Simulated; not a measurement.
# K2OsCl6, a composed functional: a self-consistent calculation at fixed positions

Program: an electronic-structure code (development build), plane waves with its own PAW datasets. The cell is strained, with displaced atoms. It was generated, and needn't be a real material.

## Input

Lengths are in Å, energies in eV and positions fractional. Keys for the starting density, mixing and convergence are left out.

```yaml
crystal:
  lattice:
    - [0.001187, 4.970385, 4.971794]
    - [4.987008, -0.007543, 4.980524]
    - [4.984274, 4.976381, -0.00481]
  atoms:
    - { symbol: K, position: [0.29413, 0.219257, 0.212079] }
    - { symbol: K, position: [0.717714, 0.790704, 0.726982] }
    - { symbol: Os, position: [0.008089, 0.006475, 0.968137] }
    - { symbol: Cl, position: [0.752396, 0.29335, 0.205834] }
    - { symbol: Cl, position: [0.230914, 0.758674, 0.249787] }
    - { symbol: Cl, position: [0.271811, 0.719575, 0.760852] }
    - { symbol: Cl, position: [0.768745, 0.242844, 0.753973] }
    - { symbol: Cl, position: [0.212054, 0.238396, 0.781449] }
    - { symbol: Cl, position: [0.778861, 0.718582, 0.241463] }
kpoints:
  mp_grid: { grid: [3, 3, 3], shift: [0.0, 0.0, 0.5] }
magnetization:
  spin_polarized: false
scf:
  occupations: { method: fermi_dirac, width: 0.0456 }
  lower_state_search: "off"
hamiltonian:
  pseudopotentials: { kind: paw }
  xc: { exchange: { pbe: 0.17, rpw86: 0.83 }, correlation: pbe }
basis:
  ecutwfc: 420
```

## Result

- Free energy: -21116.1606 eV per cell, -2346.2401 eV per atom (its zero depends on the PAW datasets)
- Energy extrapolated to zero smearing: -21116.1093 eV per cell
- Valence electrons: 76
- k-points at the start of the run: 14
- Spin: not polarised

Electrons near each atom are the smooth valence density's integral over a sphere (radii in Å: K 1.40, Os 1.40, Cl 1.28). The spheres may overlap, only waves up to 11 Å⁻¹ are summed, and the values aren't ionic charges.

| Atom | Electrons |
|---|---|
| K 1 | 7.79 |
| K 2 | 7.78 |
| Os 3 | 14.66 |
| Cl 4 | 6.14 |
| Cl 5 | 6.17 |
| Cl 6 | 6.16 |
| Cl 7 | 6.27 |
| Cl 8 | 6.34 |
| Cl 9 | 6.15 |

Long-wave Fourier components of the smooth valence density, as the integral over the cell of the density times exp(-iG·r), in electrons:

| h k l | d, Å | Re | Im |
|---|---|---|---|
| 0 1 0 | 5.758 | 13.7 | -0.51 |
| 0 0 1 | 5.754 | 17.3 | 2.69 |
| 1 1 1 | 5.746 | 14.0 | 1.37 |
| 1 0 0 | 5.745 | 12.9 | -0.38 |
| 0 1 1 | 4.985 | 9.98 | -0.32 |
| 1 1 0 | 4.979 | 9.75 | -3.28 |
| 1 0 1 | 4.977 | 9.76 | -0.26 |
| 0 1 -1 | 3.525 | 11.8 | -7.94 |
| 1 2 1 | 3.524 | 13.0 | 0.05 |
| 1 -1 0 | 3.523 | 12.0 | -0.78 |
| 1 1 2 | 3.522 | 12.2 | 6.32 |
| 1 0 -1 | 3.521 | 12.7 | -4.23 |
| 2 1 1 | 3.515 | 13.2 | -0.05 |
| 0 2 1 | 3.007 | 5.17 | 0.15 |

This state isn't known to be the ground state.
